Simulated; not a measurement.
# PtCu3, PBE +U: a self-consistent calculation at fixed positions

Program: an electronic-structure code (development build), plane waves with its own PAW datasets. The cell matches entry 5910117 of the Crystallography Open Database, at 0.969 times its volume per atom.

## Input

Lengths are in Å, energies in eV and positions fractional. Keys for the starting density, mixing and convergence are left out.

```yaml
crystal:
  lattice:
    - [3.67147, 0.0, 0.0]
    - [0.0, 3.67147, 0.0]
    - [0.0, 0.0, 3.67147]
  atoms:
    - { symbol: Pt, position: [0.0, 0.0, 0.0] }
    - { symbol: Cu, position: [0.0, 0.5, 0.5], spin: 1, spin_axis: [-0.64281, -0.53507, 0.54817] }
    - { symbol: Cu, position: [0.5, 0.0, 0.5], spin: 1, spin_axis: [0.63936, 0.34301, 0.68816] }
    - { symbol: Cu, position: [0.5, 0.5, 0.0], spin: 1, spin_axis: [-0.20081, -0.35108, -0.91456] }
kpoints:
  mp_grid: { grid: [5, 5, 5], shift: [0.0, 0.0, 0.0] }
magnetization:
  noncollinear: true
  spin_orbit: false
scf:
  occupations: { method: cold, width: 0.2506 }
hamiltonian:
  pseudopotentials: { kind: paw }
  xc: pbe
  hubbard:
    projectors: all-electron-ortho-atomic
    sites: [{ species: Cu, l: d, u_eff: 6.38 }]
basis:
  ecutwfc: 420
```

## Result

- Free energy: -32397.3872 eV per cell, -8099.3468 eV per atom (its zero depends on the PAW datasets)
- Energy extrapolated to zero smearing: -32397.3899 eV per cell
- Valence electrons: 75
- k-points at the start of the run: 63
- Spin: spinor wavefunctions, with every site's spin moment under 0.01 μB

Electrons near each atom are the smooth valence density's integral over a sphere (radii in Å: Pt 1.40, Cu 1.40). The spheres may overlap, only waves up to 11 Å⁻¹ are summed, and the values aren't ionic charges.

| Atom | Electrons |
|---|---|
| Pt 1 | 17.15 |
| Cu 2 | 18.92 |
| Cu 3 | 18.92 |
| Cu 4 | 18.92 |

Eigenvalues of the Hubbard occupation matrices (spin and orbital together):

- Cu 2 3d: 0.97 0.97 0.99 0.99 0.99 0.99 0.99 0.99 0.99 0.99
- Cu 3 3d: 0.97 0.97 0.99 0.99 0.99 0.99 0.99 0.99 0.99 0.99
- Cu 4 3d: 0.97 0.97 0.99 0.99 0.99 0.99 0.99 0.99 0.99 0.99

Long-wave Fourier components of the smooth valence density, as its integral over the cell times exp(-iG·r), in electrons:

| h k l | d, Å | Re | Im |
|---|---|---|---|
| 0 0 1 | 3.671 | -3.06 | 0.00 |
| 0 1 0 | 3.671 | -3.06 | 0.00 |
| 1 0 0 | 3.671 | -3.06 | 0.00 |
| 0 1 1 | 2.596 | -4.28 | 0.00 |
| 0 1 -1 | 2.596 | -4.28 | 0.00 |
| 1 0 1 | 2.596 | -4.28 | 0.00 |
| 1 0 -1 | 2.596 | -4.28 | 0.00 |
| 1 1 0 | 2.596 | -4.28 | 0.00 |
| 1 -1 0 | 2.596 | -4.28 | 0.00 |
| 1 1 1 | 2.120 | 42.8 | 0.00 |
| 1 1 -1 | 2.120 | 42.8 | 0.00 |
| 1 -1 1 | 2.120 | 42.8 | 0.00 |
| 1 -1 -1 | 2.120 | 42.8 | 0.00 |
| 0 0 2 | 1.836 | 37.3 | 0.00 |

This state isn't known to be the ground state.
